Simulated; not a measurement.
# TlBa2Sb2, PBE: a self-consistent calculation at fixed positions

Program: an electronic-structure code (development build), plane waves with its own PAW datasets. The cell is a known structure type with other elements put in, at an estimated volume. It was generated, and needn't be a real material.

## Input

Lengths are in Å, energies in eV and positions fractional. Keys for the starting density, mixing and convergence are left out.

```yaml
crystal:
  lattice:
    - [-2.409761, 3.857445, 4.967442]
    - [4.819523, 0.0, 0.0]
    - [2.409761, 3.857445, -4.967442]
  atoms:
    - { symbol: Tl, position: [0.0, 0.0, 0.0] }
    - { symbol: Ba, position: [0.72021, 0.22021, 0.27979] }
    - { symbol: Ba, position: [0.27979, 0.77979, 0.72021] }
    - { symbol: Sb, position: [0.7016, 0.5, 0.7016] }
    - { symbol: Sb, position: [0.2984, 0.5, 0.2984] }
kpoints:
  mp_grid: { grid: [3, 4, 3], shift: [0.5, 0.0, 0.5] }
magnetization:
  spin_polarized: false
scf:
  occupations: { method: fermi_dirac, width: 0.0104 }
  lower_state_search: "off"
hamiltonian:
  pseudopotentials: { kind: paw }
  xc: pbe
basis:
  ecutwfc: 420
```

## Result

- Free energy: -36315.9013 eV per cell, -7263.1803 eV per atom (its zero depends on the PAW datasets)
- Energy extrapolated to zero smearing: -36315.8999 eV per cell
- Valence electrons: 63
- k-points at the start of the run: 14
- Spin: not polarised

Electrons near each atom are the smooth valence density's integral over a sphere (radii in Å: Tl 1.40, Ba 1.40, Sb 1.40). The spheres may overlap, only waves up to 11 Å⁻¹ are summed, and the values aren't ionic charges.

| Atom | Electrons |
|---|---|
| Tl 1 | 11.26 |
| Ba 2 | 7.37 |
| Ba 3 | 7.37 |
| Sb 4 | 13.11 |
| Sb 5 | 13.11 |

Long-wave Fourier components of the smooth valence density, as its integral over the cell times exp(-iG·r), in electrons:

| h k l | d, Å | Re | Im |
|---|---|---|---|
| 1 0 0 | 6.093 | 0.41 | 0.00 |
| 0 0 1 | 6.093 | 0.41 | 0.00 |
| 1 0 -1 | 4.967 | 22.5 | 0.00 |
| 0 1 0 | 4.336 | -11.3 | 0.00 |
| 1 -1 -1 | 4.336 | -11.3 | 0.00 |
| 0 1 1 | 4.088 | 5.02 | 0.00 |
| 1 -1 0 | 4.088 | 5.02 | 0.00 |
| 1 0 1 | 3.857 | 0.93 | 0.00 |
| 1 1 0 | 3.156 | 19.7 | 0.00 |
| 2 -1 -1 | 3.156 | 19.8 | 0.00 |
| 0 1 -1 | 3.156 | 19.7 | 0.00 |
| 1 -1 -2 | 3.156 | 19.8 | 0.00 |
| 2 0 0 | 3.047 | -14.3 | 0.00 |
| 0 0 2 | 3.047 | -14.3 | 0.00 |

This state isn't known to be the ground state.
